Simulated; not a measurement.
# P15Cd8, a composed functional: a self-consistent calculation at fixed positions

Program: an electronic-structure code (development build), plane waves with its own PAW datasets. The cell is a crystal's, with a point defect. It was generated, and needn't be a real material.

## Input

Lengths are in Å, energies in eV and positions fractional. Keys for the starting density, mixing and convergence are left out.

```yaml
crystal:
  lattice:
    - [9.609471, -0.004924, 0.043407]
    - [-0.00269, 5.3246, 0.064782]
    - [0.045345, 0.123887, 10.256187]
  atoms:
    - { symbol: P, position: [0.997619, 0.274584, 0.469215] }
    - { symbol: P, position: [0.989859, 0.259976, 0.963465] }
    - { symbol: P, position: [0.999013, 0.728736, 0.214688] }
    - { symbol: P, position: [0.009372, 0.735419, 0.715161] }
    - { symbol: P, position: [0.498241, 0.771878, 0.211891] }
    - { symbol: P, position: [0.505127, 0.768624, 0.715854] }
    - { symbol: P, position: [0.488653, 0.225917, 0.467464] }
    - { symbol: P, position: [0.491815, 0.230235, 0.96584] }
    - { symbol: P, position: [0.121622, 0.438318, 0.292339] }
    - { symbol: P, position: [0.885285, 0.553089, 0.04702] }
    - { symbol: P, position: [0.889201, 0.554332, 0.545929] }
    - { symbol: P, position: [0.379433, 0.94954, 0.042629] }
    - { symbol: P, position: [0.376058, 0.954762, 0.543128] }
    - { symbol: P, position: [0.616563, 0.048755, 0.291729] }
    - { symbol: P, position: [0.624565, 0.060969, 0.78872] }
    - { symbol: Cd, position: [0.153522, 0.108017, 0.131672] }
    - { symbol: Cd, position: [0.155482, 0.100374, 0.631376] }
    - { symbol: Cd, position: [0.847274, 0.898041, 0.379738] }
    - { symbol: Cd, position: [0.845278, 0.903382, 0.878952] }
    - { symbol: Cd, position: [0.345587, 0.606834, 0.380766] }
    - { symbol: Cd, position: [0.346637, 0.591403, 0.88013] }
    - { symbol: Cd, position: [0.649675, 0.405371, 0.128539] }
    - { symbol: Cd, position: [0.655769, 0.41013, 0.630733] }
kpoints:
  mp_grid: { grid: [2, 4, 2], shift: [0.5, 0.5, 0.0] }
magnetization:
  spin_polarized: false
scf:
  occupations: { method: fermi_dirac }
  lower_state_search: "off"
hamiltonian:
  pseudopotentials: { kind: paw }
  xc: { exchange: r2scan, correlation: pbe }
basis:
  ecutwfc: 500
```

## Result

- Free energy: -77530.7571 eV per cell, -3370.9025 eV per atom (its zero depends on the PAW datasets)
- Energy extrapolated to zero smearing: -77530.7203 eV per cell
- Valence electrons: 235
- k-points at the start of the run: 8
- Spin: not polarised

Electrons near each atom are the smooth valence density's integral over a sphere (radii in Å: P 1.39, Cd 1.40). The spheres may overlap, only waves up to 11 Å⁻¹ are summed, and the values aren't ionic charges.

| Atom | Electrons |
|---|---|
| P 1 | 4.98 |
| P 2 | 4.70 |
| P 3 | 4.91 |
| P 4 | 4.48 |
| P 5 | 4.97 |
| P 6 | 4.85 |
| P 7 | 4.98 |
| P 8 | 4.96 |
| P 9 | 4.89 |
| P 10 | 4.89 |
| P 11 | 4.97 |
| P 12 | 5.00 |
| P 13 | 5.04 |
| P 14 | 4.85 |
| P 15 | 4.84 |
| Cd 16 | 18.92 |
| Cd 17 | 18.85 |
| Cd 18 | 18.91 |
| Cd 19 | 18.93 |
| Cd 20 | 18.92 |
| Cd 21 | 18.77 |
| Cd 22 | 18.90 |
| Cd 23 | 18.90 |

Long-wave Fourier components of the smooth valence density, as its integral over the cell times exp(-iG·r), in electrons:

| h k l | d, Å | Re | Im |
|---|---|---|---|
| 0 0 1 | 10.254 | -1.17 | -3.87 |
| 1 0 0 | 9.609 | -3.10 | 2.13 |
| 1 0 1 | 7.043 | -4.91 | -1.29 |
| 1 0 -1 | 6.980 | 1.90 | 3.89 |
| 0 1 0 | 5.323 | 2.39 | 1.10 |
| 0 0 2 | 5.127 | 2.26 | -2.64 |
| 2 0 0 | 4.805 | -18.7 | 4.14 |
| 0 1 1 | 4.772 | -0.30 | 0.87 |
| 0 1 -1 | 4.678 | 0.63 | -4.43 |
| 1 -1 0 | 4.659 | 43.9 | -2.29 |
| 1 1 0 | 4.654 | 41.3 | -2.20 |
| 1 0 2 | 4.540 | 0.21 | -2.99 |
| 1 0 -2 | 4.506 | 2.54 | -1.17 |
| 2 0 1 | 4.366 | -1.79 | -0.91 |

This state isn't known to be the ground state.
